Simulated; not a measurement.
# B3BiF6, r2SCAN: a self-consistent calculation at fixed positions

Program: an electronic-structure code (development build), plane waves with its own PAW datasets. The cell is a known structure type with other elements put in, then strained and with its atoms displaced. It was generated, and needn't be a real material.

## Input

Lengths are in Å, energies in eV and positions fractional. Keys for the starting density, mixing and convergence are left out.

```yaml
crystal:
  lattice:
    - [3.659528, 2.608292, -0.090224]
    - [3.749932, -2.737136, 0.064166]
    - [1.847536, 0.162076, -6.511302]
  atoms:
    - { symbol: B, position: [0.716863, 0.287715, 0.507251] }
    - { symbol: B, position: [0.317103, 0.192976, 0.3074] }
    - { symbol: B, position: [0.810267, 0.692774, 0.692167] }
    - { symbol: Bi, position: [0.997606, 0.990111, 0.004707] }
    - { symbol: F, position: [0.390805, 0.31038, 0.452407] }
    - { symbol: F, position: [0.695188, 0.601481, 0.562312] }
    - { symbol: F, position: [0.517114, 0.079005, 0.118913] }
    - { symbol: F, position: [0.91703, 0.498289, 0.869082] }
    - { symbol: F, position: [0.802349, 0.010829, 0.679333] }
    - { symbol: F, position: [0.988776, 0.201494, 0.31813] }
kpoints:
  mp_grid: { grid: [4, 4, 3], shift: [0.0, 0.0, 0.5] }
magnetization:
  spin_polarized: false
scf:
  occupations: { method: cold, width: 0.0345 }
  lower_state_search: "off"
hamiltonian:
  pseudopotentials: { kind: paw }
  xc: r2scan
basis:
  ecutwfc: 500
```

## Result

- Free energy: -17722.9775 eV per cell, -1772.2977 eV per atom (its zero depends on the PAW datasets)
- Energy extrapolated to zero smearing: -17722.9775 eV per cell
- Valence electrons: 66
- k-points at the start of the run: 26
- Spin: not polarised

Electrons near each atom are the smooth valence density's integral over a sphere (radii in Å: B 1.15, Bi 1.40, F 0.96). The spheres may overlap, only waves up to 11 Å⁻¹ are summed, and the values aren't ionic charges.

| Atom | Electrons |
|---|---|
| B 1 | 3.76 |
| B 2 | 4.84 |
| B 3 | 5.06 |
| Bi 4 | 12.94 |
| F 5 | 6.91 |
| F 6 | 6.95 |
| F 7 | 6.88 |
| F 8 | 6.82 |
| F 9 | 6.88 |
| F 10 | 6.89 |

Long-wave Fourier components of the smooth valence density, as its integral over the cell times exp(-iG·r), in electrons:

| h k l | d, Å | Re | Im |
|---|---|---|---|
| 0 0 1 | 6.496 | 0.37 | 0.60 |
| 0 1 0 | 4.373 | 10.3 | -12.0 |
| 1 0 0 | 4.172 | 10.5 | 13.1 |
| 1 0 1 | 3.900 | -0.10 | 2.59 |
| 0 1 1 | 3.853 | 0.85 | -2.22 |
| 1 1 1 | 3.565 | 2.07 | 0.27 |
| 1 1 0 | 3.557 | -1.06 | 1.08 |
| 0 1 -1 | 3.438 | 23.4 | 10.4 |
| 0 0 2 | 3.248 | 8.97 | -1.50 |
| 1 0 -1 | 3.218 | 21.9 | -7.58 |
| 1 0 2 | 2.870 | 5.74 | 8.63 |
| 1 1 2 | 2.821 | 11.9 | 0.82 |
| 1 1 -1 | 2.809 | 3.32 | 1.27 |
| 0 1 2 | 2.776 | 5.94 | -9.51 |

This state isn't known to be the ground state.
